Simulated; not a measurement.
# CoO3H3, LDA: a self-consistent calculation at fixed positions

Program: an electronic-structure code (development build), plane waves with its own PAW datasets. The system is an isolated atom, molecule or cluster in a periodic box.

## Input

Lengths are in Å, energies in eV and positions fractional. Keys for the starting density, mixing and convergence are left out.

```yaml
crystal:
  lattice:
    - [10.733961, 0.0, 0.0]
    - [0.0, 10.733961, 0.0]
    - [0.0, 0.0, 10.733961]
  atoms:
    - { symbol: Co, position: [0.5, 0.5, 0.5], spin: 3 }
    - { symbol: O, position: [0.655604381, 0.5, 0.563924896] }
    - { symbol: H, position: [0.659782192, 0.5, 0.654272545] }
    - { symbol: O, position: [0.422197809, 0.634757347, 0.563924896] }
    - { symbol: H, position: [0.420108904, 0.638375438, 0.654272545] }
    - { symbol: O, position: [0.422197809, 0.365242653, 0.563924896] }
    - { symbol: H, position: [0.420108904, 0.361624562, 0.654272545] }
kpoints:
  mp_grid: { grid: [1, 1, 1], shift: [0.0, 0.0, 0.0] }
magnetization:
  spin_polarized: true
scf:
  occupations: { method: fermi_dirac }
hamiltonian:
  pseudopotentials: { kind: paw }
  xc: lda
basis:
  ecutwfc: 420
```

## Result

- Free energy: -6769.9334 eV per cell, -967.1333 eV per atom (its zero depends on the PAW datasets)
- Energy extrapolated to zero smearing: -6769.8975 eV per cell
- Valence electrons: 38
- k-points at the start of the run: 1
- Spin: collinear
- Total spin moment of the cell: about 3.9 μB

Electrons near each atom are the smooth valence density's integral over a sphere (radii in Å: Co 1.39, O 0.95, H 0.66). The spheres may overlap, only waves up to 11 Å⁻¹ are summed, and the values aren't ionic charges. The spin moments are the program's own, from other spheres that don't overlap.

| Atom | Electrons | Spin moment, μB |
|---|---|---|
| Co 1 | 17.24 | 2.41 |
| O 2 | 5.76 | 0.13 |
| H 3 | 1.03 | 0.00 |
| O 4 | 5.76 | 0.13 |
| H 5 | 1.03 | 0.00 |
| O 6 | 5.76 | 0.13 |
| H 7 | 1.03 | 0.00 |

Long-wave Fourier components of the smooth valence density, as its integral over the cell times exp(-iG·r), in electrons:

| h k l | d, Å | Re | Im |
|---|---|---|---|
| 0 0 1 | 10.734 | -34.6 | 9.15 |
| 0 1 0 | 10.734 | -32.1 | 0.00 |
| 1 0 0 | 10.734 | -32.1 | -0.77 |
| 0 1 1 | 7.590 | 29.5 | -6.88 |
| 0 1 -1 | 7.590 | 29.5 | 6.88 |
| 1 0 1 | 7.590 | 29.8 | -6.21 |
| 1 0 -1 | 7.590 | 29.2 | 7.54 |
| 1 1 0 | 7.590 | 27.2 | -1.41 |
| 1 -1 0 | 7.590 | 27.2 | -1.41 |
| 1 1 1 | 6.197 | -24.6 | 6.17 |
| 1 1 -1 | 6.197 | -25.8 | -3.74 |
| 1 -1 1 | 6.197 | -24.6 | 6.17 |
| 1 -1 -1 | 6.197 | -25.8 | -3.74 |
| 0 0 2 | 5.367 | 26.3 | -14.4 |

This state isn't known to be the ground state.
